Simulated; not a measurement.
# PO4B, r2SCAN: a self-consistent calculation at fixed positions

Program: an electronic-structure code (development build), plane waves with its own PAW datasets. The cell is a crystal's, with a point defect. It was generated, and needn't be a real material.

## Input

Lengths are in Å, energies in eV and positions fractional. Keys for the starting density, mixing and convergence are left out.

```yaml
crystal:
  lattice:
    - [-0.032874, 4.408127, 0.024124]
    - [4.385295, -0.032874, -0.017048]
    - [2.189276, 2.169138, -3.355905]
  atoms:
    - { symbol: P, position: [0.007719, 0.002038, 0.003843] }
    - { symbol: O, position: [0.735156, 0.237504, 0.533394] }
    - { symbol: O, position: [0.39187, 0.252982, 0.769088] }
    - { symbol: O, position: [0.72474, 0.122788, 0.2776] }
    - { symbol: B, position: [0.856795, 0.016438, 0.717701] }
    - { symbol: O, position: [0.007096, 0.624301, 0.249985] }
kpoints:
  mp_grid: { grid: [5, 5, 5], shift: [0.0, 0.5, 0.0] }
magnetization:
  spin_polarized: false
scf:
  occupations: { method: methfessel_paxton, width: 0.2073 }
  lower_state_search: "off"
hamiltonian:
  pseudopotentials: { kind: paw }
  xc: r2scan
total_charge: -2
basis:
  ecutwfc: 500
```

## Result

- Free energy: -3160.1444 eV per cell, -526.6907 eV per atom (its zero depends on the PAW datasets)
- Energy extrapolated to zero smearing: -3160.1456 eV per cell
- Valence electrons: 34
- k-points at the start of the run: 63
- Spin: not polarised

Electrons near each atom are the smooth valence density's integral over a sphere (radii in Å: P 1.39, O 0.95, B 1.15). The spheres may overlap, only waves up to 11 Å⁻¹ are summed, and the values aren't ionic charges.

| Atom | Electrons |
|---|---|
| P 1 | 9.31 |
| O 2 | 6.40 |
| O 3 | 6.21 |
| O 4 | 6.04 |
| B 5 | 4.78 |
| O 6 | 6.18 |

Long-wave Fourier components of the smooth valence density, as its integral over the cell times exp(-iG·r), in electrons:

| h k l | d, Å | Re | Im |
|---|---|---|---|
| 1 0 0 | 3.704 | 3.60 | 7.60 |
| 0 1 1 | 3.685 | 7.16 | 6.44 |
| 1 0 1 | 3.667 | 7.41 | -12.9 |
| 0 1 0 | 3.659 | 4.57 | -9.68 |
| 0 0 1 | 3.359 | -2.82 | -2.10 |
| 1 -1 0 | 3.132 | -5.68 | -2.61 |
| 1 1 1 | 3.086 | -1.10 | -1.40 |
| 1 -1 -1 | 2.306 | 3.22 | -8.66 |
| 1 -1 1 | 2.276 | 6.27 | 6.92 |
| 1 1 0 | 2.275 | 2.15 | 9.63 |
| 1 1 2 | 2.270 | 4.58 | -9.71 |
| 2 0 1 | 2.204 | -1.07 | 0.70 |
| 0 2 1 | 2.192 | -3.53 | -2.24 |
| 1 0 -1 | 2.005 | -3.30 | 0.91 |

This state isn't known to be the ground state.
